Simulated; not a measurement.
# Mn2C2O6, r2SCAN +U: a self-consistent calculation at fixed positions

Program: an electronic-structure code (development build), plane waves with its own PAW datasets. The cell matches entry 1548822 of the Crystallography Open Database, at 0.980 times its volume per atom.

## Input

Lengths are in Å, energies in eV and positions fractional. Keys for the starting density, mixing and convergence are left out.

```yaml
crystal:
  lattice:
    - [2.37044883, 1.36858283, 5.17893157]
    - [-2.37044883, 1.36858283, 5.17893157]
    - [0.0, -2.73715572, 5.17893157]
  atoms:
    - { symbol: Mn, position: [0.0, 0.0, 0.0], spin: 4.5 }
    - { symbol: Mn, position: [0.5, 0.5, 0.5], spin: -4.5 }
    - { symbol: C, position: [0.25, 0.25, 0.25] }
    - { symbol: C, position: [0.75, 0.75, 0.75] }
    - { symbol: O, position: [0.5195, 0.9805, 0.25] }
    - { symbol: O, position: [0.25, 0.5195, 0.9805] }
    - { symbol: O, position: [0.9805, 0.25, 0.5195] }
    - { symbol: O, position: [0.4805, 0.0195, 0.75] }
    - { symbol: O, position: [0.75, 0.4805, 0.0195] }
    - { symbol: O, position: [0.0195, 0.75, 0.4805] }
kpoints:
  mp_grid: { grid: [5, 5, 5], shift: [0.0, 0.0, 0.0] }
magnetization:
  spin_polarized: true
scf:
  occupations: { method: cold, width: 0.0361 }
hamiltonian:
  pseudopotentials: { kind: paw }
  xc: r2scan
  hubbard:
    projectors: all-electron-ortho-atomic
    sites: [{ species: Mn, l: d, u_eff: 3.18 }]
basis:
  ecutwfc: 500
```

## Result

- Free energy: -11723.8640 eV per cell, -1172.3864 eV per atom (its zero depends on the PAW datasets)
- Energy extrapolated to zero smearing: -11723.8640 eV per cell
- Valence electrons: 74
- k-points at the start of the run: 23
- Spin: collinear
- Total spin moment of the cell: about 0.0 μB

Electrons near each atom are the smooth valence density's integral over a sphere (radii in Å: Mn 1.40, C 1.06, O 0.95). The spheres may overlap, only waves up to 11 Å⁻¹ are summed, and the values aren't ionic charges. The spin moments are the program's own, from other spheres that don't overlap.

| Atom | Electrons | Spin moment, μB |
|---|---|---|
| Mn 1 | 14.04 | 4.31 |
| Mn 2 | 14.04 | -4.31 |
| C 3 | 6.06 | 0.00 |
| C 4 | 6.06 | 0.00 |
| O 5 | 6.04 | 0.00 |
| O 6 | 6.04 | 0.00 |
| O 7 | 6.04 | 0.00 |
| O 8 | 6.04 | 0.00 |
| O 9 | 6.04 | 0.00 |
| O 10 | 6.04 | 0.00 |

Long-wave Fourier components of the smooth valence density, as its integral over the cell times exp(-iG·r), in electrons:

| h k l | d, Å | Re | Im |
|---|---|---|---|
| 0 1 1 | 3.630 | 10.4 | 0.00 |
| 1 0 1 | 3.630 | 10.4 | 0.00 |
| 1 1 0 | 3.630 | 10.4 | 0.00 |
| 1 1 2 | 2.822 | 30.1 | 0.00 |
| 1 2 1 | 2.822 | 30.1 | 0.00 |
| 2 1 1 | 2.822 | 30.1 | 0.00 |
| 2 2 2 | 2.590 | -8.84 | 0.00 |
| 0 1 -1 | 2.370 | 11.5 | 0.00 |
| 1 0 -1 | 2.370 | 11.5 | 0.00 |
| 1 -1 0 | 2.370 | 11.5 | 0.00 |
| 0 1 2 | 2.155 | -15.0 | 0.00 |
| 0 2 1 | 2.155 | 15.0 | 0.00 |
| 1 0 2 | 2.155 | 15.0 | 0.00 |
| 1 2 0 | 2.155 | -15.0 | 0.00 |

This state isn't known to be the ground state.
